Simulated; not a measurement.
# Li4N4Rb4, r2SCAN: a self-consistent calculation at fixed positions

Program: an electronic-structure code (development build), plane waves with its own PAW datasets. The cell is a known structure type with other elements put in, at an estimated volume. It was generated, and needn't be a real material.

## Input

Lengths are in Å, energies in eV and positions fractional. Keys for the starting density, mixing and convergence are left out.

```yaml
crystal:
  lattice:
    - [6.66627, 0.0, 0.0]
    - [0.0, 3.570636, 0.0]
    - [0.0, 0.0, 9.020981]
  atoms:
    - { symbol: Li, position: [0.1043, 0.25, 0.4978] }
    - { symbol: Li, position: [0.3957, 0.75, 0.9978] }
    - { symbol: Li, position: [0.6043, 0.25, 0.0022] }
    - { symbol: Li, position: [0.8957, 0.75, 0.5022] }
    - { symbol: "N", position: [0.3121, 0.25, 0.9522] }
    - { symbol: "N", position: [0.1879, 0.75, 0.4522] }
    - { symbol: "N", position: [0.8121, 0.25, 0.5478] }
    - { symbol: "N", position: [0.6879, 0.75, 0.0478] }
    - { symbol: Rb, position: [0.9962, 0.25, 0.1797] }
    - { symbol: Rb, position: [0.5038, 0.75, 0.6797] }
    - { symbol: Rb, position: [0.4962, 0.25, 0.3203] }
    - { symbol: Rb, position: [0.0038, 0.75, 0.8203] }
kpoints:
  mp_grid: { grid: [3, 5, 2], shift: [0.0, 0.5, 0.5] }
magnetization:
  spin_polarized: false
scf:
  occupations: { method: methfessel_paxton, width: 0.1211 }
  lower_state_search: "off"
hamiltonian:
  pseudopotentials: { kind: paw }
  xc: r2scan
basis:
  ecutwfc: 500
```

## Result

- Free energy: -15467.5199 eV per cell, -1288.9600 eV per atom (its zero depends on the PAW datasets)
- Energy extrapolated to zero smearing: -15467.5182 eV per cell
- Valence electrons: 68
- k-points at the start of the run: 6
- Spin: not polarised

Electrons near each atom are the smooth valence density's integral over a sphere (radii in Å: Li 1.40, N 1.02, Rb 1.40). The spheres may overlap, only waves up to 11 Å⁻¹ are summed, and the values aren't ionic charges.

| Atom | Electrons |
|---|---|
| Li 1 | 3.76 |
| Li 2 | 3.76 |
| Li 3 | 3.76 |
| Li 4 | 3.76 |
| N 5 | 4.58 |
| N 6 | 4.58 |
| N 7 | 4.58 |
| N 8 | 4.58 |
| Rb 9 | 7.51 |
| Rb 10 | 7.51 |
| Rb 11 | 7.51 |
| Rb 12 | 7.51 |

Long-wave Fourier components of the smooth valence density, as its integral over the cell times exp(-iG·r), in electrons:

| h k l | d, Å | Re | Im |
|---|---|---|---|
| 1 0 1 | 5.361 | -3.14 | 0.00 |
| 1 0 -1 | 5.361 | -3.14 | 0.00 |
| 0 0 2 | 4.511 | 8.51 | 0.00 |
| 1 0 2 | 3.736 | 9.23 | 0.00 |
| 1 0 -2 | 3.736 | -9.23 | 0.00 |
| 2 0 0 | 3.333 | 9.91 | 0.00 |
| 0 1 1 | 3.320 | -12.8 | 0.00 |
| 0 1 -1 | 3.320 | 12.8 | 0.00 |
| 2 0 1 | 3.127 | -2.54 | 0.00 |
| 2 0 -1 | 3.127 | 2.54 | 0.00 |
| 1 1 1 | 2.972 | -7.54 | 0.00 |
| 1 1 -1 | 2.972 | -7.54 | 0.00 |
| 1 -1 1 | 2.972 | 7.54 | 0.00 |
| 1 -1 -1 | 2.972 | 7.54 | 0.00 |

This state isn't known to be the ground state.
